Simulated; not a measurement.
# PrO6C3H3, PBEsol: a self-consistent calculation at fixed positions

Program: an electronic-structure code (development build), plane waves with its own PAW datasets. The cell is a slab in vacuum. It was generated, and needn't be a real material.

## Input

Lengths are in Å, energies in eV and positions fractional. Keys for the starting density, mixing and convergence are left out.

```yaml
crystal:
  lattice:
    - [6.093954, 0.0, 0.0]
    - [-2.634492, 5.508157, 0.0]
    - [0.0, 0.0, 19.73353911]
  atoms:
    - { symbol: Pr, position: [0.055859, 0.066316, 0.45238726] }
    - { symbol: O, position: [0.737709, 0.729772, 0.5056867] }
    - { symbol: O, position: [0.433924, 0.023373, 0.43171097] }
    - { symbol: O, position: [0.029979, 0.438323, 0.43309222] }
    - { symbol: O, position: [0.401128, 0.405973, 0.5138824] }
    - { symbol: O, position: [0.948699, 0.204576, 0.56156297] }
    - { symbol: O, position: [0.205498, 0.948922, 0.56137729] }
    - { symbol: C, position: [0.564279, 0.555746, 0.48386211] }
    - { symbol: C, position: [0.761977, 0.207441, 0.5666255] }
    - { symbol: C, position: [0.218619, 0.754873, 0.56926125] }
    - { symbol: H, position: [0.5446, 0.546482, 0.43073875] }
    - { symbol: H, position: [0.634371, 0.153841, 0.52607386] }
    - { symbol: H, position: [0.156458, 0.636629, 0.52706183] }
kpoints:
  mp_grid: { grid: [4, 3, 1], shift: [0.5, 0.0, 0.0] }
magnetization:
  spin_polarized: false
scf:
  occupations: { method: fermi_dirac, width: 0.0208 }
  lower_state_search: "off"
hamiltonian:
  pseudopotentials: { kind: paw }
  xc: pbesol
efield:
  axis: 3
  dipole_correction: true
basis:
  ecutwfc: 420
```

## Result

- Free energy: -10982.2733 eV per cell, -844.7903 eV per atom (its zero depends on the PAW datasets)
- Energy extrapolated to zero smearing: -10982.2487 eV per cell
- Valence electrons: 64
- k-points at the start of the run: 6
- Spin: not polarised

Electrons near each atom are the smooth valence density's integral over a sphere (radii in Å: Pr 1.40, O 0.95, C 1.06, H 0.66). The spheres may overlap, only waves up to 11 Å⁻¹ are summed, and the values aren't ionic charges.

| Atom | Electrons |
|---|---|
| Pr 1 | 10.30 |
| O 2 | 6.04 |
| O 3 | 5.32 |
| O 4 | 5.34 |
| O 5 | 6.06 |
| O 6 | 5.99 |
| O 7 | 5.85 |
| C 8 | 6.21 |
| C 9 | 4.98 |
| C 10 | 4.60 |
| H 11 | 0.93 |
| H 12 | 0.84 |
| H 13 | 0.86 |

Long-wave Fourier components of the smooth valence density, as its integral over the cell times exp(-iG·r), in electrons:

| h k l | d, Å | Re | Im |
|---|---|---|---|
| 0 0 1 | 19.733 | -59.8 | -0.67 |
| 0 0 2 | 9.867 | 48.4 | 1.14 |
| 0 0 3 | 6.578 | -32.5 | -1.29 |
| 0 1 0 | 5.508 | 7.30 | -6.54 |
| 1 0 0 | 5.497 | 7.83 | -6.52 |
| 0 1 1 | 5.305 | -7.17 | 6.29 |
| 0 1 -1 | 5.305 | -5.47 | 5.35 |
| 1 0 1 | 5.296 | -7.51 | 6.16 |
| 1 0 -1 | 5.296 | -6.26 | 5.28 |
| 1 -1 0 | 5.160 | 6.47 | 0.72 |
| 1 -1 1 | 4.993 | -7.30 | -2.10 |
| 1 -1 -1 | 4.993 | -7.35 | 0.78 |
| 0 0 4 | 4.933 | 15.7 | 1.05 |
| 0 1 2 | 4.809 | 5.07 | -4.59 |

This state isn't known to be the ground state.
